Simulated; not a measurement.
# CuCd, PBE: a self-consistent calculation at fixed positions

Program: an electronic-structure code (development build), plane waves with its own PAW datasets. The cell is a known structure type with other elements put in, then strained and with its atoms displaced. It was generated, and needn't be a real material.

## Input

Lengths are in Å, energies in eV and positions fractional. Keys for the starting density, mixing and convergence are left out.

```yaml
crystal:
  lattice:
    - [3.0946, 0.002844, 0.008681]
    - [0.002844, 3.115512, -0.005466]
    - [0.008681, -0.005466, 3.098979]
  atoms:
    - { symbol: Cu, position: [0.011996, 0.95577, 0.924211] }
    - { symbol: Cd, position: [0.48927, 0.493601, 0.478041] }
kpoints:
  mp_grid: { grid: [6, 6, 6], shift: [0.0, 0.5, 0.5] }
magnetization:
  spin_polarized: false
scf:
  occupations: { method: fermi_dirac }
  lower_state_search: "off"
hamiltonian:
  pseudopotentials: { kind: paw }
  xc: pbe
basis:
  ecutwfc: 420
```

## Result

- Free energy: -14879.3164 eV per cell, -7439.6582 eV per atom (its zero depends on the PAW datasets)
- Energy extrapolated to zero smearing: -14879.3072 eV per cell
- Valence electrons: 39
- k-points at the start of the run: 108
- Spin: not polarised

Electrons near each atom are the smooth valence density's integral over a sphere (radii in Å: Cu 1.40, Cd 1.40). The spheres may overlap, only waves up to 11 Å⁻¹ are summed, and the values aren't ionic charges.

| Atom | Electrons |
|---|---|
| Cu 1 | 18.69 |
| Cd 2 | 18.96 |

Long-wave Fourier components of the smooth valence density, as its integral over the cell times exp(-iG·r), in electrons:

| h k l | d, Å | Re | Im |
|---|---|---|---|
| 0 1 0 | 3.115 | 0.47 | 3.53 |
| 0 0 1 | 3.099 | -0.48 | 4.91 |
| 1 0 0 | 3.095 | 1.04 | -2.05 |
| 0 1 -1 | 2.201 | 22.2 | -3.41 |
| 1 1 0 | 2.198 | 22.1 | 3.55 |
| 1 0 1 | 2.196 | 21.3 | 6.84 |
| 1 -1 0 | 2.193 | 21.6 | -3.94 |
| 0 1 1 | 2.193 | 18.9 | 10.1 |
| 1 0 -1 | 2.184 | 20.5 | -7.08 |
| 1 -1 1 | 1.796 | 2.44 | -0.04 |
| 1 1 1 | 1.794 | 0.35 | 4.58 |
| 1 1 -1 | 1.791 | 2.03 | -2.56 |
| 1 -1 -1 | 1.785 | -0.89 | -6.75 |
| 0 2 0 | 1.558 | 13.9 | 5.26 |

This state isn't known to be the ground state.
